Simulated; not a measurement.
# Zn2Si2O8Ag4Ba4S12Ta4, r2SCAN: a self-consistent calculation at fixed positions

Program: an electronic-structure code (development build), plane waves with its own PAW datasets. The cell is a stack of two films. It was generated, and needn't be a real material.

## Input

Lengths are in Å, energies in eV and positions fractional. Keys for the starting density, mixing and convergence are left out.

```yaml
crystal:
  lattice:
    - [5.719014, 0.089049, 0.002738]
    - [0.137534, 6.654348, 0.044106]
    - [0.009011, 0.117247, 18.55338]
  atoms:
    - { symbol: Zn, position: [0.561911, 0.924347, 0.055058] }
    - { symbol: Zn, position: [0.066312, 0.421549, 0.237101] }
    - { symbol: Si, position: [0.588535, 0.171631, 0.205976] }
    - { symbol: Si, position: [0.084579, 0.667975, 0.086749] }
    - { symbol: O, position: [0.991329, 0.629366, 0.171311] }
    - { symbol: O, position: [0.493621, 0.134514, 0.120922] }
    - { symbol: Ag, position: [0.566801, 0.421069, 0.057943] }
    - { symbol: Ag, position: [0.063597, 0.915588, 0.235018] }
    - { symbol: O, position: [0.865179, 0.220815, 0.206413] }
    - { symbol: O, position: [0.3664, 0.716382, 0.087381] }
    - { symbol: Ag, position: [0.565158, 0.667905, 0.204994] }
    - { symbol: Ag, position: [0.065369, 0.17088, 0.087463] }
    - { symbol: O, position: [0.915993, 0.865886, 0.062759] }
    - { symbol: O, position: [0.416794, 0.367633, 0.233] }
    - { symbol: O, position: [0.011965, 0.486483, 0.044234] }
    - { symbol: O, position: [0.505566, 0.987527, 0.248786] }
    - { symbol: Ba, position: [0.451471, 0.684662, 0.612773] }
    - { symbol: Ba, position: [0.444115, 0.188512, 0.942579] }
    - { symbol: Ba, position: [0.947607, 0.188412, 0.505323] }
    - { symbol: Ba, position: [0.949964, 0.684726, 0.833818] }
    - { symbol: S, position: [0.948155, 0.688965, 0.505477] }
    - { symbol: S, position: [0.943461, 0.190595, 0.835373] }
    - { symbol: S, position: [0.449507, 0.436415, 0.450756] }
    - { symbol: S, position: [0.443774, 0.934644, 0.779943] }
    - { symbol: S, position: [0.945848, 0.437084, 0.337642] }
    - { symbol: S, position: [0.939758, 0.931875, 0.669717] }
    - { symbol: S, position: [0.446335, 0.185322, 0.612835] }
    - { symbol: S, position: [0.442238, 0.685994, 0.94293] }
    - { symbol: S, position: [0.945316, 0.938915, 0.340144] }
    - { symbol: S, position: [0.947403, 0.444598, 0.667605] }
    - { symbol: S, position: [0.444772, 0.939898, 0.450003] }
    - { symbol: S, position: [0.443695, 0.437353, 0.778789] }
    - { symbol: Ta, position: [0.698132, 0.687772, 0.395142] }
    - { symbol: Ta, position: [0.694573, 0.186208, 0.72393] }
    - { symbol: Ta, position: [0.194195, 0.688005, 0.395453] }
    - { symbol: Ta, position: [0.195273, 0.184426, 0.724129] }
kpoints:
  mp_grid: { grid: [3, 3, 1], shift: [0.5, 0.5, 0.5] }
magnetization:
  spin_polarized: false
scf:
  occupations: { method: cold, width: 0.0773 }
  lower_state_search: "off"
hamiltonian:
  pseudopotentials: { kind: paw }
  xc: r2scan
basis:
  ecutwfc: 500
```

## Result

- Free energy: -117428.8544 eV per cell, -3261.9126 eV per atom (its zero depends on the PAW datasets)
- Energy extrapolated to zero smearing: -117428.8498 eV per cell
- Valence electrons: 320
- k-points at the start of the run: 5
- Spin: not polarised

Electrons near each atom are the smooth valence density's integral over a sphere (radii in Å: Zn 1.40, Si 1.40, O 0.95, Ag 1.40, Ba 1.40, S 1.32, Ta 1.40). The spheres may overlap, only waves up to 11 Å⁻¹ are summed, and the values aren't ionic charges.

| Atom | Electrons |
|---|---|
| Zn 1 | 11.72 |
| Zn 2 | 12.29 |
| Si 3 | 7.18 |
| Si 4 | 7.33 |
| O 5 | 5.84 |
| O 6 | 5.81 |
| Ag 7 | 17.98 |
| Ag 8 | 18.24 |
| O 9 | 5.87 |
| O 10 | 5.85 |
| Ag 11 | 17.92 |
| Ag 12 | 17.94 |
| O 13 | 5.79 |
| O 14 | 5.78 |
| O 15 | 5.86 |
| O 16 | 5.84 |
| Ba 17 | 7.29 |
| Ba 18 | 7.36 |
| Ba 19 | 7.29 |
| Ba 20 | 7.29 |
| S 21 | 5.45 |
| S 22 | 5.46 |
| S 23 | 5.49 |
| S 24 | 5.52 |
| S 25 | 5.75 |
| S 26 | 5.51 |
| S 27 | 5.46 |
| S 28 | 5.20 |
| S 29 | 5.83 |
| S 30 | 5.49 |
| S 31 | 5.47 |
| S 32 | 5.51 |
| Ta 33 | 11.28 |
| Ta 34 | 11.37 |
| Ta 35 | 11.31 |
| Ta 36 | 11.36 |

Long-wave Fourier components of the smooth valence density, as its integral over the cell times exp(-iG·r), in electrons:

| h k l | d, Å | Re | Im |
|---|---|---|---|
| 0 0 1 | 18.552 | 32.6 | -61.6 |
| 0 0 2 | 9.276 | -31.3 | -49.6 |
| 0 1 0 | 6.651 | -1.14 | 0.41 |
| 0 1 1 | 6.287 | 34.6 | -6.71 |
| 0 1 -1 | 6.235 | -30.2 | -28.3 |
| 0 0 3 | 6.184 | -5.17 | -42.0 |
| 1 0 0 | 5.716 | -0.12 | -0.13 |
| 1 0 1 | 5.463 | -15.3 | -11.0 |
| 1 0 -1 | 5.462 | -14.4 | 11.4 |
| 0 1 2 | 5.439 | -36.2 | 0.12 |
| 0 1 -2 | 5.372 | 14.6 | 15.8 |
| 1 0 2 | 4.868 | -19.7 | 9.34 |
| 1 0 -2 | 4.865 | -22.0 | -3.92 |
| 0 0 4 | 4.638 | 24.5 | 2.98 |

This state isn't known to be the ground state.
